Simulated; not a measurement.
# SnGe3Ca2Be4, a composed functional: a self-consistent calculation at fixed positions

Program: an electronic-structure code (development build), plane waves with its own PAW datasets. The cell is a crystal's, with a point defect. It was generated, and needn't be a real material.

## Input

Lengths are in Å, energies in eV and positions fractional. Keys for the starting density, mixing and convergence are left out.

```yaml
crystal:
  lattice:
    - [4.156232, -0.021682, -0.000924]
    - [-0.021682, 4.091162, -0.050733]
    - [-0.002279, -0.125192, 10.471311]
  atoms:
    - { symbol: Sn, position: [0.216491, 0.242316, 0.366069] }
    - { symbol: Ge, position: [0.776372, 0.71754, 0.634885] }
    - { symbol: Ca, position: [0.266581, 0.26149, 0.76421] }
    - { symbol: Ca, position: [0.818928, 0.692716, 0.269123] }
    - { symbol: Be, position: [0.288491, 0.230263, 0.124136] }
    - { symbol: Be, position: [0.790932, 0.680057, 0.877937] }
    - { symbol: Ge, position: [0.771627, 0.235, 0.027476] }
    - { symbol: Ge, position: [0.298881, 0.765302, 0.011802] }
    - { symbol: Be, position: [0.747817, 0.228907, 0.494271] }
    - { symbol: Be, position: [0.229683, 0.759277, 0.508063] }
kpoints:
  mp_grid: { grid: [4, 5, 2], shift: [0.5, 0.5, 0.5] }
magnetization:
  spin_polarized: false
scf:
  occupations: { method: fermi_dirac }
  lower_state_search: "off"
hamiltonian:
  pseudopotentials: { kind: paw }
  xc: { exchange: r2scan, correlation: pbesol }
basis:
  ecutwfc: 500
```

## Result

- Free energy: -22998.9634 eV per cell, -2299.8963 eV per atom (its zero depends on the PAW datasets)
- Energy extrapolated to zero smearing: -22998.9283 eV per cell
- Valence electrons: 84
- k-points at the start of the run: 20
- Spin: not polarised

Electrons near each atom are the smooth valence density's integral over a sphere (radii in Å: Sn 1.40, Ge 1.40, Ca 1.40, Be 1.31). The spheres may overlap, only waves up to 11 Å⁻¹ are summed, and the values aren't ionic charges.

| Atom | Electrons |
|---|---|
| Sn 1 | 12.65 |
| Ge 2 | 13.06 |
| Ca 3 | 8.37 |
| Ca 4 | 8.52 |
| Be 5 | 2.09 |
| Be 6 | 1.74 |
| Ge 7 | 13.06 |
| Ge 8 | 13.06 |
| Be 9 | 1.77 |
| Be 10 | 1.75 |

Long-wave Fourier components of the smooth valence density, as its integral over the cell times exp(-iG·r), in electrons:

| h k l | d, Å | Re | Im |
|---|---|---|---|
| 0 0 1 | 10.469 | 7.61 | -3.07 |
| 0 0 2 | 5.234 | 7.97 | -3.41 |
| 1 0 0 | 4.156 | 4.56 | 0.91 |
| 0 1 0 | 4.090 | -2.80 | 0.30 |
| 1 0 -1 | 3.864 | -2.01 | 1.54 |
| 1 0 1 | 3.862 | -7.87 | -5.21 |
| 0 1 -1 | 3.841 | 8.21 | -1.08 |
| 0 1 1 | 3.779 | -2.05 | -2.67 |
| 0 0 3 | 3.490 | 33.6 | -7.03 |
| 0 1 -2 | 3.262 | -10.6 | -0.35 |
| 1 0 -2 | 3.256 | -22.7 | -0.81 |
| 1 0 2 | 3.254 | 14.9 | 1.21 |
| 0 1 2 | 3.186 | 19.6 | 1.68 |
| 1 -1 0 | 2.931 | 7.15 | -2.65 |

This state isn't known to be the ground state.
